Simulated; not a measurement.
# K2Sb2Ta2, HSE06: a self-consistent calculation at fixed positions

Program: an electronic-structure code (development build), plane waves with its own PAW datasets. The cell is a known structure type with other elements put in, then strained and with its atoms displaced. It was generated, and needn't be a real material.

## Input

Lengths are in Å, energies in eV and positions fractional. Keys for the starting density, mixing and convergence are left out.

```yaml
crystal:
  lattice:
    - [4.756478, 0.026912, -0.024579]
    - [0.026912, 4.594784, 0.120896]
    - [-0.043121, 0.212097, 8.046334]
  atoms:
    - { symbol: K, position: [0.010008, 0.502543, 0.654263] }
    - { symbol: K, position: [0.494989, 0.022628, 0.340807] }
    - { symbol: Sb, position: [0.998892, 0.501343, 0.210749] }
    - { symbol: Sb, position: [0.489544, 0.998793, 0.818467] }
    - { symbol: Ta, position: [0.004341, 0.01294, 0.000781] }
    - { symbol: Ta, position: [0.532391, 0.469744, 0.009643] }
kpoints:
  mp_grid: { grid: [2, 2, 1], shift: [0, 0, 0] }
magnetization:
  spin_polarized: false
scf:
  occupations: { method: fermi_dirac }
hamiltonian:
  pseudopotentials: { kind: paw }
  xc: hse06
basis:
  ecutwfc: 420
```

## Result

The hybrid ran on the mesh above. Its free energy and density were then corrected to a 4×4×3 mesh, by adding the change that a PBE run showed between the two meshes.

- Free energy: -35919.6970 eV per cell, -5986.6162 eV per atom (its zero depends on the PAW datasets)
- Valence electrons: 74
- k-points at the start of the run: 4
- Spin: not polarised

Electrons near each atom are the smooth valence density's integral over a sphere (radii in Å: K 1.40, Sb 1.40, Ta 1.40). The spheres may overlap, only waves up to 11 Å⁻¹ are summed, and the values aren't ionic charges.

| Atom | Electrons |
|---|---|
| K 1 | 7.87 |
| K 2 | 7.89 |
| Sb 3 | 13.32 |
| Sb 4 | 13.38 |
| Ta 5 | 11.02 |
| Ta 6 | 11.04 |

Long-wave Fourier components of the smooth valence density, as its integral over the cell times exp(-iG·r), in electrons:

| h k l | d, Å | Re | Im |
|---|---|---|---|
| 0 0 1 | 8.038 | 23.6 | -1.76 |
| 1 0 0 | 4.756 | 0.26 | 0.38 |
| 0 1 0 | 4.590 | 0.04 | -3.30 |
| 1 0 -1 | 4.113 | -2.88 | 11.4 |
| 0 1 1 | 4.079 | 1.31 | 8.82 |
| 1 0 1 | 4.074 | -0.87 | -8.13 |
| 0 0 2 | 4.019 | -4.65 | 1.89 |
| 0 1 -1 | 3.898 | 3.10 | -12.3 |
| 1 1 0 | 3.322 | -15.9 | -0.56 |
| 1 -1 0 | 3.283 | -16.3 | -3.76 |
| 0 1 2 | 3.106 | 2.52 | 19.6 |
| 1 1 1 | 3.104 | 14.0 | -1.46 |
| 1 -1 -1 | 3.089 | 13.3 | -2.33 |
| 1 0 -2 | 3.086 | -2.12 | 21.6 |

This state isn't known to be the ground state.
